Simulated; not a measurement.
# O, a composed functional: a self-consistent calculation at fixed positions

Program: an electronic-structure code (development build), plane waves with its own PAW datasets. The system is an isolated atom, molecule or cluster in a periodic box.

## Input

Lengths are in Å, energies in eV and positions fractional. Keys for the starting density, mixing and convergence are left out.

```yaml
crystal:
  lattice:
    - [9.312603, 0.0, 0.0]
    - [0.0, 8.558465, 0.0]
    - [0.0, 0.0, 11.880719]
  atoms:
    - { symbol: O, position: [0.436143, 0.906788, 0.897918] }
kpoints:
  mp_grid: { grid: [1, 1, 1], shift: [0.0, 0.0, 0.0] }
magnetization:
  spin_polarized: false
scf:
  occupations: { method: fermi_dirac }
  lower_state_search: "off"
hamiltonian:
  pseudopotentials: { kind: paw }
  xc: { exchange: rpbe, correlation: lyp }
basis:
  ecutwfc: 420
```

## Result

- Free energy: -563.2728 eV per cell, -563.2728 eV per atom (its zero depends on the PAW datasets)
- Energy extrapolated to zero smearing: -563.0818 eV per cell
- Valence electrons: 6
- k-points at the start of the run: 1
- Spin: not polarised

Electrons near each atom are the smooth valence density's integral over a sphere (radii in Å: O 0.95). The spheres may overlap, only waves up to 11 Å⁻¹ are summed, and the values aren't ionic charges.

| Atom | Electrons |
|---|---|
| O 1 | 4.99 |

Long-wave Fourier components of the smooth valence density, as its integral over the cell times exp(-iG·r), in electrons:

| h k l | d, Å | Re | Im |
|---|---|---|---|
| 0 0 1 | 11.881 | 4.69 | 3.50 |
| 1 0 0 | 9.313 | -5.30 | -2.25 |
| 0 1 0 | 8.559 | 4.76 | 3.16 |
| 1 0 1 | 7.329 | -2.83 | -4.85 |
| 1 0 -1 | 7.329 | -5.45 | 1.34 |
| 0 1 1 | 6.944 | 1.88 | 5.24 |
| 0 1 -1 | 6.944 | 5.56 | -0.31 |
| 1 1 0 | 6.301 | -3.02 | -4.58 |
| 1 -1 0 | 6.301 | -5.39 | 1.01 |
| 0 0 2 | 5.940 | 1.54 | 5.20 |
| 1 1 1 | 5.567 | 0.31 | -5.34 |
| 1 1 -1 | 5.567 | -5.04 | -1.81 |
| 1 -1 1 | 5.567 | -4.80 | -2.36 |
| 1 -1 -1 | 5.567 | -3.63 | 3.93 |

This state isn't known to be the ground state.
